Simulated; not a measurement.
# EuKS2, r2SCAN: a self-consistent calculation at fixed positions

Program: an electronic-structure code (development build), plane waves with its own PAW datasets. The cell matches entry 2105800 of the Crystallography Open Database, at 1.029 times its volume per atom.

## Input

Lengths are in Å, energies in eV and positions fractional. Keys for the starting density, mixing and convergence are left out.

```yaml
crystal:
  lattice:
    - [4.137367, 0.0, 0.0]
    - [-2.068683, 3.583066, 0.0]
    - [-2.068683, 1.194355, 7.343425]
  atoms:
    - { symbol: Eu, position: [0.5, 0.5, 0.5] }
    - { symbol: K, position: [0.0, 0.0, 0.0] }
    - { symbol: S, position: [0.23536, 0.76464, 0.70608] }
    - { symbol: S, position: [0.76464, 0.23536, 0.29392] }
kpoints:
  mp_grid: { grid: [5, 5, 3], shift: [0.5, 0.5, 0.5] }
magnetization:
  spin_polarized: false
scf:
  occupations: { method: gaussian, width: 0.1388 }
  lower_state_search: standard
hamiltonian:
  pseudopotentials: { kind: paw }
  xc: r2scan
basis:
  ecutwfc: 500
```

## Result

- Free energy: -12135.2679 eV per cell, -3033.8170 eV per atom (its zero depends on the PAW datasets)
- Energy extrapolated to zero smearing: -12135.2679 eV per cell
- Valence electrons: 38
- k-points at the start of the run: 24
- Spin: not polarised

Electrons near each atom are the smooth valence density's integral over a sphere (radii in Å: Eu 1.40, K 1.40, S 1.32). The spheres may overlap, only waves up to 11 Å⁻¹ are summed, and the values aren't ionic charges.

| Atom | Electrons |
|---|---|
| Eu 1 | 14.62 |
| K 2 | 7.85 |
| S 3 | 5.37 |
| S 4 | 5.37 |

Long-wave Fourier components of the smooth valence density, as its integral over the cell times exp(-iG·r), in electrons:

| h k l | d, Å | Re | Im |
|---|---|---|---|
| 0 0 1 | 7.343 | -10.0 | 0.00 |
| 0 0 2 | 3.672 | 10.9 | 0.00 |
| 0 1 0 | 3.537 | -4.44 | 0.00 |
| 1 0 0 | 3.537 | -4.44 | 0.00 |
| 1 -1 -1 | 3.537 | -4.44 | 0.00 |
| 0 1 1 | 3.407 | 9.74 | 0.00 |
| 1 0 -1 | 3.407 | 9.74 | 0.00 |
| 1 -1 0 | 3.407 | 9.74 | 0.00 |
| 0 1 -1 | 3.003 | 19.7 | 0.00 |
| 1 0 1 | 3.003 | 19.7 | 0.00 |
| 1 -1 -2 | 3.003 | 19.7 | 0.00 |
| 0 1 2 | 2.780 | -2.14 | 0.00 |
| 1 0 -2 | 2.780 | -2.14 | 0.00 |
| 1 -1 1 | 2.780 | -2.14 | 0.00 |

This state isn't known to be the ground state.
